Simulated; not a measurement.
# Zn4Ta2, r2SCAN +U: a self-consistent calculation at fixed positions

Program: an electronic-structure code (development build), plane waves with its own PAW datasets. The cell is a known structure type with other elements put in, at an estimated volume. It was generated, and needn't be a real material.

## Input

Lengths are in Å, energies in eV and positions fractional. Keys for the starting density, mixing and convergence are left out.

```yaml
crystal:
  lattice:
    - [3.470029, 0.0, 0.0]
    - [0.0, 3.470029, 0.0]
    - [0.0, 0.0, 7.079708]
  atoms:
    - { symbol: Zn, position: [0.0, 0.0, 0.0] }
    - { symbol: Zn, position: [0.5, 0.5, 0.0] }
    - { symbol: Zn, position: [0.5, 0.0, 0.63] }
    - { symbol: Zn, position: [0.0, 0.5, 0.37] }
    - { symbol: Ta, position: [0.5, 0.0, 0.27] }
    - { symbol: Ta, position: [0.0, 0.5, 0.73] }
kpoints:
  mp_grid: { grid: [5, 5, 3], shift: [0.0, 0.0, 0.5] }
magnetization:
  spin_polarized: false
scf:
  occupations: { method: fermi_dirac }
  lower_state_search: "off"
hamiltonian:
  pseudopotentials: { kind: paw }
  xc: r2scan
  hubbard:
    projectors: all-electron-ortho-atomic
    sites: [{ species: Ta, l: d, u_eff: 2.6 }]
basis:
  ecutwfc: 500
```

## Result

- Free energy: -33179.9034 eV per cell, -5529.9839 eV per atom (its zero depends on the PAW datasets)
- Energy extrapolated to zero smearing: -33179.8103 eV per cell
- Valence electrons: 74
- k-points at the start of the run: 12
- Spin: not polarised

Electrons near each atom are the smooth valence density's integral over a sphere (radii in Å: Zn 1.40, Ta 1.40). The spheres may overlap, only waves up to 11 Å⁻¹ are summed, and the values aren't ionic charges.

| Atom | Electrons |
|---|---|
| Zn 1 | 11.97 |
| Zn 2 | 11.97 |
| Zn 3 | 11.82 |
| Zn 4 | 11.82 |
| Ta 5 | 11.55 |
| Ta 6 | 11.55 |

Eigenvalues of the Hubbard occupation matrices (for one spin):

- Ta 5 5d: 0.41 0.41 0.50 0.54 0.60
- Ta 6 5d: 0.41 0.41 0.50 0.54 0.60

Long-wave Fourier components of the smooth valence density, as its integral over the cell times exp(-iG·r), in electrons:

| h k l | d, Å | Re | Im |
|---|---|---|---|
| 0 0 1 | 7.080 | 4.21 | 0.00 |
| 0 0 2 | 3.540 | 1.95 | 0.00 |
| 0 1 1 | 3.116 | 0.00 | -1.01 |
| 0 1 -1 | 3.116 | 0.00 | 1.01 |
| 1 0 1 | 3.116 | 0.00 | 1.01 |
| 1 0 -1 | 3.116 | 0.00 | -1.01 |
| 0 1 2 | 2.478 | 0.00 | -12.5 |
| 0 1 -2 | 2.478 | 0.00 | 12.5 |
| 1 0 2 | 2.478 | 0.00 | 12.5 |
| 1 0 -2 | 2.478 | 0.00 | -12.5 |
| 1 1 0 | 2.454 | -9.83 | 0.00 |
| 1 -1 0 | 2.454 | -9.83 | 0.00 |
| 0 0 3 | 2.360 | 28.9 | 0.00 |
| 1 1 1 | 2.318 | 25.1 | 0.00 |

This state isn't known to be the ground state.
